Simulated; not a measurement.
# SnSe4Cu2C, PBE: a self-consistent calculation at fixed positions

Program: an electronic-structure code (development build), plane waves with its own PAW datasets. The cell is a known structure type with other elements put in, at an estimated volume. It was generated, and needn't be a real material.

## Input

Lengths are in Å, energies in eV and positions fractional. Keys for the starting density, mixing and convergence are left out.

```yaml
crystal:
  lattice:
    - [0.0, 5.641112, 0.0]
    - [5.641112, 0.0, 0.0]
    - [2.820556, 2.820556, -5.525121]
  atoms:
    - { symbol: Sn, position: [0.5, 0.5, 0.0] }
    - { symbol: Se, position: [0.3973, 0.3973, 0.7236] }
    - { symbol: Se, position: [0.6027, 0.1209, 0.2764] }
    - { symbol: Se, position: [0.8791, 0.8791, 0.7236] }
    - { symbol: Se, position: [0.1209, 0.6027, 0.2764] }
    - { symbol: Cu, position: [0.75, 0.25, 0.5], spin: 1.0 }
    - { symbol: Cu, position: [0.25, 0.75, 0.5], spin: 1.0 }
    - { symbol: C, position: [0.0, 0.0, 0.0] }
kpoints:
  mp_grid: { grid: [4, 4, 3], shift: [0.0, 0.0, 0.5] }
magnetization:
  spin_polarized: true
scf:
  occupations: { method: fermi_dirac }
hamiltonian:
  pseudopotentials: { kind: paw }
  xc: pbe
basis:
  ecutwfc: 420
```

## Result

- Free energy: -41397.7961 eV per cell, -5174.7245 eV per atom (its zero depends on the PAW datasets)
- Energy extrapolated to zero smearing: -41397.7776 eV per cell
- Valence electrons: 120
- k-points at the start of the run: 17
- Spin: collinear, with every site's spin moment under 0.01 μB

Electrons near each atom are the smooth valence density's integral over a sphere (radii in Å: Sn 1.40, Se 1.40, Cu 1.40, C 1.06). The spheres may overlap, only waves up to 11 Å⁻¹ are summed, and the values aren't ionic charges.

| Atom | Electrons |
|---|---|
| Sn 1 | 12.51 |
| Se 2 | 15.12 |
| Se 3 | 15.12 |
| Se 4 | 15.12 |
| Se 5 | 15.12 |
| Cu 6 | 18.77 |
| Cu 7 | 18.77 |
| C 8 | 3.01 |

Long-wave Fourier components of the smooth valence density, as its integral over the cell times exp(-iG·r), in electrons:

| h k l | d, Å | Re | Im |
|---|---|---|---|
| 0 0 1 | 5.525 | -29.2 | 0.00 |
| 0 1 0 | 5.024 | -9.88 | 0.00 |
| 0 1 1 | 5.024 | -9.88 | 0.00 |
| 1 0 0 | 5.024 | -9.88 | 0.00 |
| 1 0 1 | 5.024 | -9.88 | 0.00 |
| 1 1 1 | 3.989 | -19.5 | 0.00 |
| 1 -1 0 | 3.989 | -19.5 | 0.00 |
| 1 1 0 | 3.234 | 41.0 | 44.8 |
| 1 1 2 | 3.234 | 41.0 | -44.8 |
| 1 -1 1 | 3.234 | 41.0 | 44.8 |
| 1 -1 -1 | 3.234 | 41.0 | -44.8 |
| 0 1 2 | 3.084 | -3.83 | 0.00 |
| 0 1 -1 | 3.084 | -3.83 | 0.00 |
| 1 0 2 | 3.084 | -3.83 | 0.00 |

This state isn't known to be the ground state.
